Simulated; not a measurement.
# Nd2As4Cu2, PBE: a self-consistent calculation at fixed positions

Program: an electronic-structure code (development build), plane waves with its own PAW datasets. The cell is a known structure type with other elements put in, then strained and with its atoms displaced. It was generated, and needn't be a real material.

## Input

Lengths are in Å, energies in eV and positions fractional. Keys for the starting density, mixing and convergence are left out.

```yaml
crystal:
  lattice:
    - [4.07494, -0.019871, 0.111959]
    - [-0.019871, 3.972794, -0.046787]
    - [0.262763, -0.109808, 9.924479]
  atoms:
    - { symbol: Nd, position: [0.219155, 0.235217, 0.256818] }
    - { symbol: Nd, position: [0.76236, 0.74239, 0.747254] }
    - { symbol: As, position: [0.240977, 0.263331, 0.652513] }
    - { symbol: As, position: [0.737451, 0.745426, 0.337417] }
    - { symbol: As, position: [0.708445, 0.249664, 0.51654] }
    - { symbol: As, position: [0.24347, 0.76562, 0.50701] }
    - { symbol: Cu, position: [0.751063, 0.243284, 0.999995] }
    - { symbol: Cu, position: [0.244248, 0.753437, 0.003378] }
kpoints:
  mp_grid: { grid: [5, 5, 2], shift: [0.0, 0.5, 0.0] }
magnetization:
  spin_polarized: true
scf:
  occupations: { method: fermi_dirac }
hamiltonian:
  pseudopotentials: { kind: paw }
  xc: pbe
basis:
  ecutwfc: 420
```

## Result

- Free energy: -47334.9615 eV per cell, -5916.8702 eV per atom (its zero depends on the PAW datasets)
- Energy extrapolated to zero smearing: -47334.7723 eV per cell
- Valence electrons: 126
- k-points at the start of the run: 26
- Spin: collinear
- Total spin moment of the cell: about 0.1 μB

Electrons near each atom are the smooth valence density's integral over a sphere (radii in Å: Nd 1.40, As 1.40, Cu 1.40). The spheres may overlap, only waves up to 11 Å⁻¹ are summed, and the values aren't ionic charges. The spin moments are the program's own, from other spheres that don't overlap.

| Atom | Electrons | Spin moment, μB |
|---|---|---|
| Nd 1 | 11.66 | -3.23 |
| Nd 2 | 11.70 | 3.25 |
| As 3 | 14.54 | -0.02 |
| As 4 | 14.27 | 0.05 |
| As 5 | 14.44 | 0.00 |
| As 6 | 14.37 | 0.00 |
| Cu 7 | 18.13 | 0.00 |
| Cu 8 | 18.13 | 0.00 |

Long-wave Fourier components of the smooth valence density, as its integral over the cell times exp(-iG·r), in electrons:

| h k l | d, Å | Re | Im |
|---|---|---|---|
| 0 0 1 | 9.912 | -8.13 | 1.22 |
| 0 0 2 | 4.956 | 28.6 | -4.58 |
| 1 0 0 | 4.070 | 0.32 | -0.17 |
| 0 1 0 | 3.972 | 1.28 | 0.08 |
| 1 0 1 | 3.838 | 4.61 | 1.26 |
| 0 1 -1 | 3.716 | -2.94 | 2.40 |
| 1 0 -1 | 3.696 | 1.41 | 1.14 |
| 0 1 1 | 3.659 | 4.18 | -0.85 |
| 0 0 3 | 3.304 | 32.2 | 5.75 |
| 1 0 2 | 3.232 | -21.1 | -2.56 |
| 0 1 -2 | 3.134 | 20.6 | -1.67 |
| 0 1 2 | 3.066 | -16.1 | -0.59 |
| 1 0 -2 | 3.066 | 14.0 | -1.09 |
| 1 -1 0 | 2.856 | -15.8 | -2.30 |

This state isn't known to be the ground state. An open f shell has many self-consistent states, and a run often ends in a higher one.
